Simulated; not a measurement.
# Cl2Li2O3H8, r2SCAN: a self-consistent calculation at fixed positions

Program: an electronic-structure code (development build), plane waves with its own PAW datasets. The cell is a crystal's, with a point defect. It was generated, and needn't be a real material.

## Input

Lengths are in Å, energies in eV and positions fractional. Keys for the starting density, mixing and convergence are left out.

```yaml
crystal:
  lattice:
    - [5.032414, -0.024322, 0.043627]
    - [2.485616, 5.636998, -0.04882]
    - [0.876625, 2.560176, 5.565513]
  atoms:
    - { symbol: Cl, position: [0.254625, 0.119446, 0.235578] }
    - { symbol: Cl, position: [0.744658, 0.884593, 0.767429] }
    - { symbol: Li, position: [0.310304, 0.381465, 0.486049] }
    - { symbol: Li, position: [0.694016, 0.628304, 0.517546] }
    - { symbol: O, position: [0.986282, 0.717971, 0.29265] }
    - { symbol: O, position: [0.614376, 0.479537, 0.293633] }
    - { symbol: O, position: [0.389216, 0.519387, 0.709314] }
    - { symbol: H, position: [0.971964, 0.865357, 0.312375] }
    - { symbol: H, position: [0.019199, 0.137302, 0.690443] }
    - { symbol: H, position: [0.810699, 0.369395, 0.301991] }
    - { symbol: H, position: [0.187817, 0.634509, 0.695328] }
    - { symbol: H, position: [0.581, 0.62255, 0.139159] }
    - { symbol: H, position: [0.421212, 0.384014, 0.856071] }
    - { symbol: H, position: [0.968693, 0.7818, 0.125039] }
    - { symbol: H, position: [0.036522, 0.219897, 0.866969] }
kpoints:
  mp_grid: { grid: [4, 4, 3], shift: [0.5, 0.0, 0.5] }
magnetization:
  spin_polarized: false
scf:
  occupations: { method: gaussian, width: 0.1307 }
  lower_state_search: "off"
hamiltonian:
  pseudopotentials: { kind: paw }
  xc: r2scan
basis:
  ecutwfc: 500
```

## Result

- Free energy: -4417.2734 eV per cell, -294.4849 eV per atom (its zero depends on the PAW datasets)
- Energy extrapolated to zero smearing: -4417.2734 eV per cell
- Valence electrons: 46
- k-points at the start of the run: 24
- Spin: not polarised

Electrons near each atom are the smooth valence density's integral over a sphere (radii in Å: Cl 1.28, Li 1.40, O 0.95, H 0.66). The spheres may overlap, only waves up to 11 Å⁻¹ are summed, and the values aren't ionic charges.

| Atom | Electrons |
|---|---|
| Cl 1 | 6.20 |
| Cl 2 | 6.21 |
| Li 3 | 3.13 |
| Li 4 | 3.15 |
| O 5 | 6.11 |
| O 6 | 6.08 |
| O 7 | 6.11 |
| H 8 | 1.12 |
| H 9 | 0.48 |
| H 10 | 1.12 |
| H 11 | 1.04 |
| H 12 | 1.05 |
| H 13 | 1.20 |
| H 14 | 1.11 |
| H 15 | 0.48 |

Long-wave Fourier components of the smooth valence density, as its integral over the cell times exp(-iG·r), in electrons:

| h k l | d, Å | Re | Im |
|---|---|---|---|
| 0 0 1 | 5.589 | -7.10 | -5.13 |
| 0 1 0 | 5.159 | -7.78 | 5.20 |
| 0 1 1 | 4.920 | 4.77 | -0.27 |
| 1 0 0 | 4.613 | -2.65 | 0.55 |
| 1 1 0 | 4.344 | 0.20 | 4.91 |
| 1 1 1 | 4.119 | -8.47 | 0.31 |
| 1 0 -1 | 3.608 | 2.42 | 4.51 |
| 1 0 1 | 3.509 | 1.24 | -4.74 |
| 0 1 -1 | 3.197 | 6.28 | -2.33 |
| 0 1 2 | 3.028 | 0.33 | -3.97 |
| 1 1 -1 | 3.000 | 4.29 | -2.60 |
| 1 2 1 | 2.991 | 2.34 | 4.52 |
| 1 -1 0 | 2.934 | 14.7 | -4.19 |
| 1 -1 -1 | 2.915 | 13.8 | 0.58 |

This state isn't known to be the ground state.
